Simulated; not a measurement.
# Sb2Sr2Ti2O, r2SCAN with spin-orbit coupling: a self-consistent calculation at fixed positions

Program: an electronic-structure code (development build), plane waves with its own PAW datasets. The cell is a known structure type with other elements put in, then strained and with its atoms displaced. It was generated, and needn't be a real material.

## Input

Lengths are in Å, energies in eV and positions fractional. Keys for the starting density, mixing and convergence are left out.

```yaml
crystal:
  lattice:
    - [0.026035, 4.346648, -0.010155]
    - [4.364526, 0.026035, -0.016811]
    - [2.228797, 2.206587, -8.690996]
  atoms:
    - { symbol: Sb, position: [0.125006, 0.140342, 0.740798] }
    - { symbol: Sb, position: [0.872469, 0.876161, 0.244264] }
    - { symbol: Sr, position: [0.293393, 0.329355, 0.363029] }
    - { symbol: Sr, position: [0.691127, 0.67797, 0.641663] }
    - { symbol: Ti, position: [0.513405, 0.013143, 0.994068], spin: 1, spin_axis: [0.00599, 0.99998, -0.00234] }
    - { symbol: Ti, position: [0.013553, 0.502629, 0.006136], spin: 1, spin_axis: [0.00599, 0.99998, -0.00234] }
    - { symbol: O, position: [0.490337, 0.493096, 0.994115] }
kpoints:
  mp_grid: { grid: [4, 4, 2], shift: [0.0, 0.0, 0.0] }
magnetization:
  noncollinear: true
  spin_orbit: true
scf:
  occupations: { method: fermi_dirac }
hamiltonian:
  pseudopotentials: { kind: paw_fr }
  xc: r2scan
basis:
  ecutwfc: 500
```

## Result

- Free energy: -25660.8638 eV per cell, -3665.8377 eV per atom (its zero depends on the PAW datasets)
- Energy extrapolated to zero smearing: -25660.8072 eV per cell
- Valence electrons: 80
- k-points at the start of the run: 32
- Spin: spinor wavefunctions
- Total spin moment of the cell: about (0.0, 3.9, 0.0) μB

Electrons near each atom are the smooth valence density's integral over a sphere (radii in Å: Sb 1.40, Sr 1.40, Ti 1.40, O 0.95). The spheres may overlap, only waves up to 11 Å⁻¹ are summed, and the values aren't ionic charges. The spin moments are the program's own, under a smooth weight round each atom that overlaps its neighbours', so an atom can show some of a neighbour's spin and they needn't add up to the total.

| Atom | Electrons | Spin moment (x, y, z), μB |
|---|---|---|
| Sb 1 | 13.32 | 0.00, -0.02, 0.00 |
| Sb 2 | 13.32 | 0.00, -0.02, 0.00 |
| Sr 3 | 8.09 | 0.00, 0.06, 0.00 |
| Sr 4 | 8.10 | 0.00, 0.06, 0.00 |
| Ti 5 | 10.76 | 0.01, 1.23, 0.00 |
| Ti 6 | 10.78 | 0.01, 1.19, 0.00 |
| O 7 | 5.69 | 0.00, 0.12, 0.00 |

Long-wave Fourier components of the smooth valence density, as its integral over the cell times exp(-iG·r), in electrons:

| h k l | d, Å | Re | Im |
|---|---|---|---|
| 0 0 1 | 8.677 | 16.4 | 0.37 |
| 0 0 2 | 4.339 | -1.84 | -1.76 |
| 0 1 1 | 4.240 | 6.43 | -0.23 |
| 0 1 0 | 4.225 | 4.20 | -1.49 |
| 1 0 1 | 4.221 | 3.99 | -0.56 |
| 1 0 0 | 4.212 | 6.66 | -0.40 |
| 0 1 2 | 3.497 | -8.26 | -1.02 |
| 1 0 2 | 3.483 | -8.51 | -3.16 |
| 0 1 -1 | 3.471 | -9.20 | 0.20 |
| 1 0 -1 | 3.467 | -9.14 | 1.69 |
| 1 1 1 | 3.098 | 17.6 | 2.85 |
| 1 -1 0 | 3.061 | 17.2 | 2.36 |
| 1 1 2 | 2.926 | -14.5 | 2.80 |
| 1 1 0 | 2.910 | -16.8 | 2.27 |

This state isn't known to be the ground state.
